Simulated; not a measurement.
# Te2Ta2Ca, PBEsol: a self-consistent calculation at fixed positions

Program: an electronic-structure code (development build), plane waves with its own PAW datasets. The cell is a crystal's, with a point defect. It was generated, and needn't be a real material.

## Input

Lengths are in Å, energies in eV and positions fractional. Keys for the starting density, mixing and convergence are left out.

```yaml
crystal:
  lattice:
    - [0.094096, 4.621008, 0.038104]
    - [4.685234, 0.094096, -0.012068]
    - [2.405216, 2.308452, -6.126891]
  atoms:
    - { symbol: Te, position: [0.400215, 0.377067, 0.224831] }
    - { symbol: Te, position: [0.616561, 0.600536, 0.768114] }
    - { symbol: Ta, position: [0.995096, 0.998947, 0.999898] }
    - { symbol: Ca, position: [0.771021, 0.242809, 0.499433] }
    - { symbol: Ta, position: [0.272204, 0.754094, 0.484435] }
kpoints:
  mp_grid: { grid: [4, 4, 3], shift: [0.5, 0.5, 0.0] }
magnetization:
  spin_polarized: false
scf:
  occupations: { method: fermi_dirac }
  lower_state_search: "off"
hamiltonian:
  pseudopotentials: { kind: paw }
  xc: pbesol
basis:
  ecutwfc: 420
```

## Result

- Free energy: -35204.8151 eV per cell, -7040.9630 eV per atom (its zero depends on the PAW datasets)
- Energy extrapolated to zero smearing: -35204.6931 eV per cell
- Valence electrons: 68
- k-points at the start of the run: 24
- Spin: not polarised

Electrons near each atom are the smooth valence density's integral over a sphere (radii in Å: Te 1.40, Ta 1.40, Ca 1.40). The spheres may overlap, only waves up to 11 Å⁻¹ are summed, and the values aren't ionic charges.

| Atom | Electrons |
|---|---|
| Te 1 | 14.24 |
| Te 2 | 14.22 |
| Ta 3 | 10.63 |
| Ca 4 | 8.74 |
| Ta 5 | 11.02 |

Long-wave Fourier components of the smooth valence density, as its integral over the cell times exp(-iG·r), in electrons:

| h k l | d, Å | Re | Im |
|---|---|---|---|
| 0 0 1 | 6.139 | -4.79 | -1.01 |
| 0 1 1 | 4.383 | -8.52 | -3.44 |
| 0 1 0 | 4.367 | -8.76 | 0.62 |
| 1 0 0 | 4.346 | -10.0 | -0.54 |
| 1 0 1 | 4.299 | -9.03 | 2.69 |
| 1 1 1 | 3.357 | 14.2 | 2.13 |
| 1 -1 0 | 3.223 | 13.9 | -0.41 |
| 0 1 2 | 3.090 | 16.5 | 2.11 |
| 1 0 -1 | 3.088 | 17.4 | 0.27 |
| 0 1 -1 | 3.073 | 15.7 | -0.32 |
| 0 0 2 | 3.070 | 0.51 | 0.54 |
| 1 0 2 | 3.038 | 18.5 | -0.80 |
| 1 1 0 | 2.955 | 21.5 | -1.26 |
| 1 1 2 | 2.935 | 19.5 | 0.07 |

This state isn't known to be the ground state.
